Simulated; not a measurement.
# Cr3AlB4, PBE: a self-consistent calculation at fixed positions

Program: an electronic-structure code (development build), plane waves with its own PAW datasets. The cell is strained, with displaced atoms. It was generated, and needn't be a real material.

## Input

Lengths are in Å, energies in eV and positions fractional. Keys for the starting density, mixing and convergence are left out.

```yaml
crystal:
  lattice:
    - [2.85237, -0.000472, 0.043475]
    - [-0.000476, 2.916792, 0.010784]
    - [0.118467, 0.029168, 8.150564]
  atoms:
    - { symbol: Cr, position: [0.532566, 0.040057, 0.998251] }
    - { symbol: Cr, position: [0.950565, 0.026162, 0.275076] }
    - { symbol: Cr, position: [0.951582, 0.968684, 0.688114] }
    - { symbol: Al, position: [0.517926, 0.45674, 0.489081] }
    - { symbol: B, position: [0.992361, 0.550645, 0.122909] }
    - { symbol: B, position: [0.023953, 0.451635, 0.921309] }
    - { symbol: B, position: [0.497453, 0.482669, 0.23511] }
    - { symbol: B, position: [0.539633, 0.418768, 0.776747] }
kpoints:
  mp_grid: { grid: [6, 6, 3], shift: [0.5, 0.5, 0.5] }
magnetization:
  spin_polarized: false
scf:
  occupations: { method: fermi_dirac, width: 0.1204 }
  lower_state_search: "off"
hamiltonian:
  pseudopotentials: { kind: paw }
  xc: pbe
basis:
  ecutwfc: 420
```

## Result

- Free energy: -11295.3021 eV per cell, -1411.9128 eV per atom (its zero depends on the PAW datasets)
- Energy extrapolated to zero smearing: -11295.2044 eV per cell
- Valence electrons: 57
- k-points at the start of the run: 54
- Spin: not polarised

Electrons near each atom are the smooth valence density's integral over a sphere (radii in Å: Cr 1.40, Al 1.40, B 1.15). The spheres may overlap, only waves up to 11 Å⁻¹ are summed, and the values aren't ionic charges.

| Atom | Electrons |
|---|---|
| Cr 1 | 14.54 |
| Cr 2 | 14.89 |
| Cr 3 | 14.15 |
| Al 4 | 2.72 |
| B 5 | 4.03 |
| B 6 | 3.62 |
| B 7 | 3.81 |
| B 8 | 3.43 |

Long-wave Fourier components of the smooth valence density, as its integral over the cell times exp(-iG·r), in electrons:

| h k l | d, Å | Re | Im |
|---|---|---|---|
| 0 0 1 | 8.148 | 8.66 | -1.47 |
| 0 0 2 | 4.074 | -8.89 | -4.05 |
| 0 1 0 | 2.917 | 21.6 | -3.07 |
| 1 0 0 | 2.851 | 8.07 | 7.74 |
| 0 1 1 | 2.752 | -0.02 | -2.78 |
| 0 1 -1 | 2.740 | 4.18 | -2.71 |
| 1 0 1 | 2.717 | -11.1 | -0.62 |
| 0 0 3 | 2.716 | 18.9 | 5.10 |
| 1 0 -1 | 2.667 | -11.0 | 1.11 |
| 0 1 2 | 2.380 | -1.95 | -4.25 |
| 1 0 2 | 2.369 | -16.9 | -6.14 |
| 0 1 -2 | 2.363 | -6.38 | 1.27 |
| 1 0 -2 | 2.304 | -18.4 | 0.75 |
| 1 -1 0 | 2.039 | 5.66 | 3.02 |

This state isn't known to be the ground state.
